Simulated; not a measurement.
# Os6Ga12Cd12Lu4, a composed functional: a self-consistent calculation at fixed positions

Program: an electronic-structure code (development build), plane waves with its own PAW datasets. The cell is a stack of two films. It was generated, and needn't be a real material.

## Input

Lengths are in Å, energies in eV and positions fractional. Keys for the starting density, mixing and convergence are left out.

```yaml
crystal:
  lattice:
    - [6.195025, -0.074019, 0.043468]
    - [0.059659, -5.084292, -0.024308]
    - [0.150008, 0.10408, 21.785724]
  atoms:
    - { symbol: Os, position: [0.542528, 0.435571, 0.035931] }
    - { symbol: Os, position: [0.54274, 0.444082, 0.17138] }
    - { symbol: Os, position: [0.54218, 0.429929, 0.309908] }
    - { symbol: Os, position: [0.054319, 0.958124, 0.104832] }
    - { symbol: Os, position: [0.036733, 0.95071, 0.239246] }
    - { symbol: Os, position: [0.049306, 0.94023, 0.378622] }
    - { symbol: Ga, position: [0.9109, 0.610542, 0.032521] }
    - { symbol: Ga, position: [0.927961, 0.616789, 0.172405] }
    - { symbol: Ga, position: [0.918576, 0.599291, 0.307988] }
    - { symbol: Ga, position: [0.162761, 0.282011, 0.032365] }
    - { symbol: Ga, position: [0.165709, 0.286471, 0.173678] }
    - { symbol: Ga, position: [0.162848, 0.271679, 0.308629] }
    - { symbol: Ga, position: [0.664559, 0.115486, 0.101463] }
    - { symbol: Ga, position: [0.678932, 0.104044, 0.240592] }
    - { symbol: Ga, position: [0.667943, 0.116441, 0.378118] }
    - { symbol: Ga, position: [0.423841, 0.795764, 0.102633] }
    - { symbol: Ga, position: [0.430742, 0.772736, 0.241275] }
    - { symbol: Ga, position: [0.420022, 0.790456, 0.377299] }
    - { symbol: Cd, position: [0.207997, 0.370797, 0.456286] }
    - { symbol: Cd, position: [0.831628, 0.346627, 0.737329] }
    - { symbol: Cd, position: [0.306936, 0.843072, 0.670597] }
    - { symbol: Cd, position: [0.927483, 0.854412, 0.948485] }
    - { symbol: Cd, position: [0.936587, 0.868899, 0.504894] }
    - { symbol: Cd, position: [0.571505, 0.851941, 0.786857] }
    - { symbol: Cd, position: [0.568725, 0.388512, 0.617926] }
    - { symbol: Cd, position: [0.184808, 0.35676, 0.900312] }
    - { symbol: Lu, position: [0.085102, 0.377208, 0.600828] }
    - { symbol: Lu, position: [0.711191, 0.348932, 0.879281] }
    - { symbol: Lu, position: [0.439865, 0.85459, 0.525051] }
    - { symbol: Lu, position: [0.070951, 0.853608, 0.803714] }
    - { symbol: Cd, position: [0.695534, 0.35703, 0.473986] }
    - { symbol: Cd, position: [0.33326, 0.36458, 0.75183] }
    - { symbol: Cd, position: [0.824835, 0.86547, 0.652242] }
    - { symbol: Cd, position: [0.436158, 0.862637, 0.93617] }
kpoints:
  mp_grid: { grid: [3, 4, 1], shift: [0.5, 0.0, 0.0] }
magnetization:
  spin_polarized: false
scf:
  occupations: { method: fermi_dirac }
  lower_state_search: "off"
hamiltonian:
  pseudopotentials: { kind: paw }
  xc: { exchange: r2scan, correlation: pbe }
basis:
  ecutwfc: 500
```

## Result

- Free energy: -272015.7471 eV per cell, -8000.4632 eV per atom (its zero depends on the PAW datasets)
- Energy extrapolated to zero smearing: -272015.4303 eV per cell
- Valence electrons: 592
- k-points at the start of the run: 7
- Spin: not polarised

Electrons near each atom are the smooth valence density's integral over a sphere (radii in Å: Os 1.40, Ga 1.40, Cd 1.40, Lu 1.40). The spheres may overlap, only waves up to 11 Å⁻¹ are summed, and the values aren't ionic charges.

| Atom | Electrons |
|---|---|
| Os 1 | 14.95 |
| Os 2 | 15.23 |
| Os 3 | 15.25 |
| Os 4 | 15.21 |
| Os 5 | 15.31 |
| Os 6 | 14.97 |
| Ga 7 | 12.55 |
| Ga 8 | 12.59 |
| Ga 9 | 12.44 |
| Ga 10 | 12.33 |
| Ga 11 | 12.64 |
| Ga 12 | 12.60 |
| Ga 13 | 12.68 |
| Ga 14 | 12.65 |
| Ga 15 | 12.53 |
| Ga 16 | 12.55 |
| Ga 17 | 12.50 |
| Ga 18 | 12.35 |
| Cd 19 | 18.71 |
| Cd 20 | 18.76 |
| Cd 21 | 18.78 |
| Cd 22 | 18.92 |
| Cd 23 | 18.78 |
| Cd 24 | 18.78 |
| Cd 25 | 18.79 |
| Cd 26 | 18.77 |
| Lu 27 | 22.72 |
| Lu 28 | 22.70 |
| Lu 29 | 22.73 |
| Lu 30 | 22.73 |
| Cd 31 | 18.81 |
| Cd 32 | 18.74 |
| Cd 33 | 18.73 |
| Cd 34 | 18.66 |

Long-wave Fourier components of the smooth valence density, as its integral over the cell times exp(-iG·r), in electrons:

| h k l | d, Å | Re | Im |
|---|---|---|---|
| 0 0 1 | 21.783 | -5.09 | 2.69 |
| 0 0 2 | 10.892 | -12.7 | -6.28 |
| 0 0 3 | 7.261 | -12.0 | 6.38 |
| 1 0 0 | 6.193 | 4.75 | -1.27 |
| 1 0 1 | 5.979 | 6.36 | 4.75 |
| 1 0 -1 | 5.935 | 6.84 | 2.87 |
| 0 0 4 | 5.446 | 0.69 | 1.96 |
| 1 0 2 | 5.417 | -0.21 | 1.87 |
| 1 0 -2 | 5.351 | 3.43 | -4.76 |
| 0 1 0 | 5.083 | -2.77 | 0.57 |
| 0 1 -1 | 4.961 | 4.61 | 10.6 |
| 0 1 1 | 4.939 | -10.8 | -2.17 |
| 1 0 3 | 4.745 | -0.70 | 4.31 |
| 1 0 -3 | 4.680 | 6.00 | -8.70 |

This state isn't known to be the ground state.
